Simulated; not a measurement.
# Ca3Li3Rb2, r2SCAN: a self-consistent calculation at fixed positions

Program: an electronic-structure code (development build), plane waves with its own PAW datasets. The cell is a crystal's, with a point defect. It was generated, and needn't be a real material.

## Input

Lengths are in Å, energies in eV and positions fractional. Keys for the starting density, mixing and convergence are left out.

```yaml
crystal:
  lattice:
    - [2.596345, 4.539725, 0.205058]
    - [-2.732197, 4.61816, 0.044054]
    - [0.358694, 0.320421, 11.706742]
  atoms:
    - { symbol: Ca, position: [0.967579, 0.992186, 0.358195] }
    - { symbol: Ca, position: [0.0084, 0.980771, 0.676479] }
    - { symbol: Ca, position: [0.988912, 0.002045, 0.986299] }
    - { symbol: Li, position: [0.678946, 0.677686, 0.208162] }
    - { symbol: Li, position: [0.624653, 0.691612, 0.811032] }
    - { symbol: Li, position: [0.411608, 0.284424, 0.495628] }
    - { symbol: Rb, position: [0.380452, 0.352049, 0.166683] }
    - { symbol: Rb, position: [0.633676, 0.629551, 0.477179] }
kpoints:
  mp_grid: { grid: [4, 4, 2], shift: [0.5, 0.5, 0.0] }
magnetization:
  spin_polarized: false
scf:
  occupations: { method: cold, width: 0.1371 }
  lower_state_search: "off"
hamiltonian:
  pseudopotentials: { kind: paw }
  xc: r2scan
basis:
  ecutwfc: 500
```

## Result

- Free energy: -12631.2608 eV per cell, -1578.9076 eV per atom (its zero depends on the PAW datasets)
- Energy extrapolated to zero smearing: -12631.2604 eV per cell
- Valence electrons: 57
- k-points at the start of the run: 16
- Spin: not polarised

Electrons near each atom are the smooth valence density's integral over a sphere (radii in Å: Ca 1.40, Li 1.40, Rb 1.40). The spheres may overlap, only waves up to 11 Å⁻¹ are summed, and the values aren't ionic charges.

| Atom | Electrons |
|---|---|
| Ca 1 | 8.42 |
| Ca 2 | 8.30 |
| Ca 3 | 8.28 |
| Li 4 | 2.53 |
| Li 5 | 2.39 |
| Li 6 | 2.60 |
| Rb 7 | 7.52 |
| Rb 8 | 7.56 |

Long-wave Fourier components of the smooth valence density, as its integral over the cell times exp(-iG·r), in electrons:

| h k l | d, Å | Re | Im |
|---|---|---|---|
| 0 0 1 | 11.677 | -5.94 | -6.77 |
| 0 0 2 | 5.838 | 3.08 | -0.51 |
| 0 1 0 | 4.663 | 11.8 | 2.54 |
| 1 1 0 | 4.572 | 17.1 | 1.15 |
| 1 0 0 | 4.535 | 8.64 | 4.33 |
| 0 1 -1 | 4.370 | 5.51 | -8.88 |
| 1 0 1 | 4.347 | 1.29 | 0.96 |
| 1 1 1 | 4.341 | 5.09 | 7.07 |
| 0 1 1 | 4.293 | -2.40 | 1.41 |
| 1 1 -1 | 4.179 | -5.40 | 1.53 |
| 1 0 -1 | 4.117 | 3.02 | -9.14 |
| 0 0 3 | 3.892 | 2.93 | -4.30 |
| 1 0 2 | 3.730 | -5.86 | 6.04 |
| 1 1 2 | 3.701 | 6.94 | -0.73 |

This state isn't known to be the ground state.
